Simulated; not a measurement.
# Ba2Ti2O6, r2SCAN +U: a self-consistent calculation at fixed positions

Program: an electronic-structure code (development build), plane waves with its own PAW datasets. The cell matches entry 9015236 of the Crystallography Open Database, at 1.031 times its volume per atom.

## Input

Lengths are in Å, energies in eV and positions fractional. Keys for the starting density, mixing and convergence are left out.

```yaml
crystal:
  lattice:
    - [4.0444479, 0.0, 0.0]
    - [0.01108123, 4.0444277, 0.0]
    - [0.02216247, 0.02210186, 8.08883519]
  atoms:
    - { symbol: Ba, position: [0.0, 0.0, 0.0] }
    - { symbol: Ba, position: [0.0, 0.0, 0.5] }
    - { symbol: Ti, position: [0.4853, 0.4853, 0.24265] }
    - { symbol: Ti, position: [0.4853, 0.4853, 0.74265] }
    - { symbol: O, position: [0.5088, 0.5088, 0.00925] }
    - { symbol: O, position: [0.5088, 0.5088, 0.50925] }
    - { symbol: O, position: [0.0185, 0.5088, 0.2544] }
    - { symbol: O, position: [0.0185, 0.5088, 0.7544] }
    - { symbol: O, position: [0.5088, 0.0185, 0.2544] }
    - { symbol: O, position: [0.5088, 0.0185, 0.7544] }
kpoints:
  mp_grid: { grid: [5, 5, 3], shift: [0.0, 0.0, 0.0] }
magnetization:
  spin_polarized: true
scf:
  occupations: { method: tetrahedron }
hamiltonian:
  pseudopotentials: { kind: paw }
  xc: r2scan
  hubbard:
    projectors: all-electron-ortho-atomic
    sites: [{ species: Ti, l: d, u_eff: 3.84 }]
basis:
  ecutwfc: 500
```

## Result

- Free energy: -20361.0944 eV per cell, -2036.1094 eV per atom (its zero depends on the PAW datasets)
- Valence electrons: 80
- k-points at the start of the run: 24
- Spin: collinear, with every site's spin moment under 0.01 μB

Electrons near each atom are the smooth valence density's integral over a sphere (radii in Å: Ba 1.40, Ti 1.40, O 0.95). The spheres may overlap, only waves up to 11 Å⁻¹ are summed, and the values aren't ionic charges.

| Atom | Electrons |
|---|---|
| Ba 1 | 7.42 |
| Ba 2 | 7.42 |
| Ti 3 | 11.63 |
| Ti 4 | 11.63 |
| O 5 | 5.76 |
| O 6 | 5.76 |
| O 7 | 5.76 |
| O 8 | 5.76 |
| O 9 | 5.76 |
| O 10 | 5.76 |

Long-wave Fourier components of the smooth valence density, as its integral over the cell times exp(-iG·r), in electrons:

| h k l | d, Å | Re | Im |
|---|---|---|---|
| 0 0 2 | 4.044 | -16.9 | -1.68 |
| 0 1 0 | 4.044 | -16.9 | -1.69 |
| 1 0 0 | 4.044 | -16.9 | -1.69 |
| 0 1 2 | 2.864 | 11.0 | 4.66 |
| 1 0 2 | 2.864 | 11.0 | 4.66 |
| 1 1 0 | 2.864 | 11.0 | 4.66 |
| 0 1 -2 | 2.856 | 11.0 | 0.00 |
| 1 0 -2 | 2.856 | 11.0 | 0.00 |
| 1 -1 0 | 2.856 | 11.0 | 0.00 |
| 1 1 2 | 2.341 | 14.5 | -8.27 |
| 1 1 -2 | 2.333 | 14.5 | -2.77 |
| 1 -1 -2 | 2.333 | 14.5 | 2.77 |
| 1 -1 2 | 2.333 | 14.5 | -2.77 |
| 0 0 4 | 2.022 | 29.8 | -1.09 |

This state isn't known to be the ground state.
